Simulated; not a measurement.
# Ag2O4Cu2, a composed functional: a self-consistent calculation at fixed positions

Program: an electronic-structure code (development build), plane waves with its own PAW datasets. The cell is a slab in vacuum. It was generated, and needn't be a real material.

## Input

Lengths are in Å, energies in eV and positions fractional. Keys for the starting density, mixing and convergence are left out.

```yaml
crystal:
  lattice:
    - [6.394315, 0.0, 0.0]
    - [0.761711, -3.037673, 0.0]
    - [0.0, 0.0, 21.45808039]
  atoms:
    - { symbol: Ag, position: [0.979611, 0.849281, 0.4080935] }
    - { symbol: Ag, position: [0.904792, 0.404748, 0.53263997] }
    - { symbol: O, position: [0.301025, 0.690867, 0.42435745] }
    - { symbol: O, position: [0.242175, 0.251657, 0.54185899] }
    - { symbol: O, position: [0.648271, 0.043756, 0.39612117] }
    - { symbol: O, position: [0.587132, 0.54916, 0.51514864] }
    - { symbol: Cu, position: [0.442333, 0.178006, 0.47383335], spin: 1.0 }
    - { symbol: Cu, position: [0.362121, 0.705305, 0.60387883], spin: 1.0 }
kpoints:
  mp_grid: { grid: [3, 6, 1], shift: [0.5, 0.5, 0.0] }
magnetization:
  spin_polarized: true
scf:
  occupations: { method: fermi_dirac }
hamiltonian:
  pseudopotentials: { kind: paw }
  xc: { exchange: r2scan, correlation: pbesol }
efield:
  axis: 3
  dipole_correction: true
basis:
  ecutwfc: 500
```

## Result

- Free energy: -30763.9568 eV per cell, -3845.4946 eV per atom (its zero depends on the PAW datasets)
- Energy extrapolated to zero smearing: -30763.8819 eV per cell
- Valence electrons: 100
- k-points at the start of the run: 9
- Spin: collinear
- Total spin moment of the cell: about 3.7 μB

Electrons near each atom are the smooth valence density's integral over a sphere (radii in Å: Ag 1.40, O 0.95, Cu 1.40). The spheres may overlap, only waves up to 11 Å⁻¹ are summed, and the values aren't ionic charges. The spin moments are the program's own, from other spheres that don't overlap.

| Atom | Electrons | Spin moment, μB |
|---|---|---|
| Ag 1 | 18.07 | 0.14 |
| Ag 2 | 18.09 | 0.05 |
| O 3 | 5.54 | 0.60 |
| O 4 | 5.60 | 0.26 |
| O 5 | 5.36 | 1.01 |
| O 6 | 5.64 | 0.34 |
| Cu 7 | 19.02 | 0.94 |
| Cu 8 | 18.05 | 0.20 |

Long-wave Fourier components of the smooth valence density, as its integral over the cell times exp(-iG·r), in electrons:

| h k l | d, Å | Re | Im |
|---|---|---|---|
| 0 0 1 | 21.458 | -89.6 | -2.37 |
| 0 0 2 | 10.729 | 62.4 | 3.96 |
| 0 0 3 | 7.153 | -28.8 | -4.18 |
| 1 0 0 | 6.202 | -6.64 | -11.4 |
| 1 0 1 | 5.958 | 14.0 | 1.37 |
| 1 0 -1 | 5.958 | -1.57 | 17.2 |
| 1 0 2 | 5.370 | -16.3 | 7.43 |
| 1 0 -2 | 5.370 | 5.87 | -14.9 |
| 0 0 4 | 5.364 | 0.26 | 2.80 |
| 1 0 3 | 4.686 | 12.4 | -10.2 |
| 1 0 -3 | 4.686 | -3.20 | 3.99 |
| 0 0 5 | 4.292 | 15.0 | -0.04 |
| 1 0 4 | 4.057 | -4.10 | 5.22 |
| 1 0 -4 | 4.057 | -6.14 | 12.1 |

This state isn't known to be the ground state.
